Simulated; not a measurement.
# HgPd, r2SCAN: a self-consistent calculation at fixed positions

Program: an electronic-structure code (development build), plane waves with its own PAW datasets. The cell is a known structure type with other elements put in, then strained and with its atoms displaced. It was generated, and needn't be a real material.

## Input

Lengths are in Å, energies in eV and positions fractional. Keys for the starting density, mixing and convergence are left out.

```yaml
crystal:
  lattice:
    - [3.13479, 0.051145, 0.007177]
    - [0.051145, 3.086314, -0.006294]
    - [0.008607, -0.007548, 3.658766]
  atoms:
    - { symbol: Hg, position: [0.0206, 0.022778, 0.891261] }
    - { symbol: Pd, position: [0.54639, 0.568432, 0.478366] }
kpoints:
  mp_grid: { grid: [6, 6, 5], shift: [0.5, 0.0, 0.5] }
magnetization:
  spin_polarized: false
scf:
  occupations: { method: cold, width: 0.1754 }
  lower_state_search: "off"
hamiltonian:
  pseudopotentials: { kind: paw }
  xc: r2scan
basis:
  ecutwfc: 500
```

## Result

- Free energy: -20813.6317 eV per cell, -10406.8158 eV per atom (its zero depends on the PAW datasets)
- Energy extrapolated to zero smearing: -20813.6300 eV per cell
- Valence electrons: 38
- k-points at the start of the run: 90
- Spin: not polarised

Electrons near each atom are the smooth valence density's integral over a sphere (radii in Å: Hg 1.40, Pd 1.40). The spheres may overlap, only waves up to 11 Å⁻¹ are summed, and the values aren't ionic charges.

| Atom | Electrons |
|---|---|
| Hg 1 | 18.75 |
| Pd 2 | 17.35 |

Long-wave Fourier components of the smooth valence density, as its integral over the cell times exp(-iG·r), in electrons:

| h k l | d, Å | Re | Im |
|---|---|---|---|
| 0 0 1 | 3.659 | -2.08 | 7.30 |
| 1 0 0 | 3.134 | 1.26 | 1.81 |
| 0 1 0 | 3.085 | 1.80 | 3.17 |
| 1 0 1 | 2.385 | 17.7 | 3.75 |
| 1 0 -1 | 2.374 | 15.3 | -11.0 |
| 0 1 -1 | 2.363 | 14.5 | -12.2 |
| 0 1 1 | 2.354 | 17.2 | 2.33 |
| 1 1 0 | 2.236 | 15.3 | -8.20 |
| 1 -1 0 | 2.163 | 17.0 | 1.27 |
| 1 1 1 | 1.908 | 0.84 | 6.71 |
| 1 1 -1 | 1.907 | -0.38 | -0.65 |
| 1 -1 1 | 1.867 | -1.11 | 2.64 |
| 1 -1 -1 | 1.857 | -1.23 | -4.28 |
| 0 0 2 | 1.829 | 7.54 | 8.24 |

This state isn't known to be the ground state.
